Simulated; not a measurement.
# Cr2Si6Ce, a composed functional: a self-consistent calculation at fixed positions

Program: an electronic-structure code (development build), plane waves with its own PAW datasets. The cell is a known structure type with other elements put in, at an estimated volume. It was generated, and needn't be a real material.

## Input

Lengths are in Å, energies in eV and positions fractional. Keys for the starting density, mixing and convergence are left out.

```yaml
crystal:
  lattice:
    - [0.0, 0.0, 3.645443]
    - [3.854627, -4.88762, 1.822722]
    - [3.854627, 4.88762, -1.822722]
  atoms:
    - { symbol: Cr, position: [0.152, 0.848, 0.152] }
    - { symbol: Cr, position: [0.848, 0.152, 0.848] }
    - { symbol: Si, position: [0.33, 0.88, 0.54] }
    - { symbol: Si, position: [0.67, 0.12, 0.46] }
    - { symbol: Si, position: [0.67, 0.54, 0.88] }
    - { symbol: Si, position: [0.33, 0.46, 0.12] }
    - { symbol: Si, position: [0.5, 0.865, 0.865] }
    - { symbol: Si, position: [0.5, 0.135, 0.135] }
    - { symbol: Ce, position: [0.0, 0.5, 0.5] }
kpoints:
  mp_grid: { grid: [5, 3, 3], shift: [0.0, 0.5, 0.5] }
magnetization:
  spin_polarized: false
scf:
  occupations: { method: fermi_dirac }
  lower_state_search: "off"
hamiltonian:
  pseudopotentials: { kind: paw }
  xc: { exchange: { b88: 0.39, rpw86: 0.61 }, correlation: pbesol }
basis:
  ecutwfc: 420
```

## Result

- Free energy: -17302.7093 eV per cell, -1922.5233 eV per atom (its zero depends on the PAW datasets)
- Energy extrapolated to zero smearing: -17302.5375 eV per cell
- Valence electrons: 64
- k-points at the start of the run: 16
- Spin: not polarised

Electrons near each atom are the smooth valence density's integral over a sphere (radii in Å: Cr 1.40, Si 1.40, Ce 1.40). The spheres may overlap, only waves up to 11 Å⁻¹ are summed, and the values aren't ionic charges.

| Atom | Electrons |
|---|---|
| Cr 1 | 13.62 |
| Cr 2 | 13.62 |
| Si 3 | 3.91 |
| Si 4 | 3.91 |
| Si 5 | 3.91 |
| Si 6 | 3.91 |
| Si 7 | 4.49 |
| Si 8 | 4.49 |
| Ce 9 | 9.52 |

Long-wave Fourier components of the smooth valence density, as its integral over the cell times exp(-iG·r), in electrons:

| h k l | d, Å | Re | Im |
|---|---|---|---|
| 0 0 1 | 6.053 | 7.75 | 0.00 |
| 0 1 0 | 6.053 | 7.75 | 0.00 |
| 0 1 -1 | 4.888 | -0.13 | 0.00 |
| 0 1 1 | 3.855 | 21.2 | 0.00 |
| 1 0 0 | 3.416 | 11.2 | 0.00 |
| 1 1 -1 | 3.416 | 11.2 | 0.00 |
| 1 0 -1 | 3.296 | 14.3 | 0.00 |
| 1 1 0 | 3.296 | 14.3 | 0.00 |
| 0 0 2 | 3.027 | 0.09 | 0.00 |
| 0 2 0 | 3.027 | 0.09 | 0.00 |
| 0 1 -2 | 3.001 | -20.1 | 0.00 |
| 0 2 -1 | 3.001 | -20.1 | 0.00 |
| 1 1 -2 | 2.732 | -11.3 | 0.00 |
| 1 0 1 | 2.732 | -11.3 | 0.00 |

This state isn't known to be the ground state.
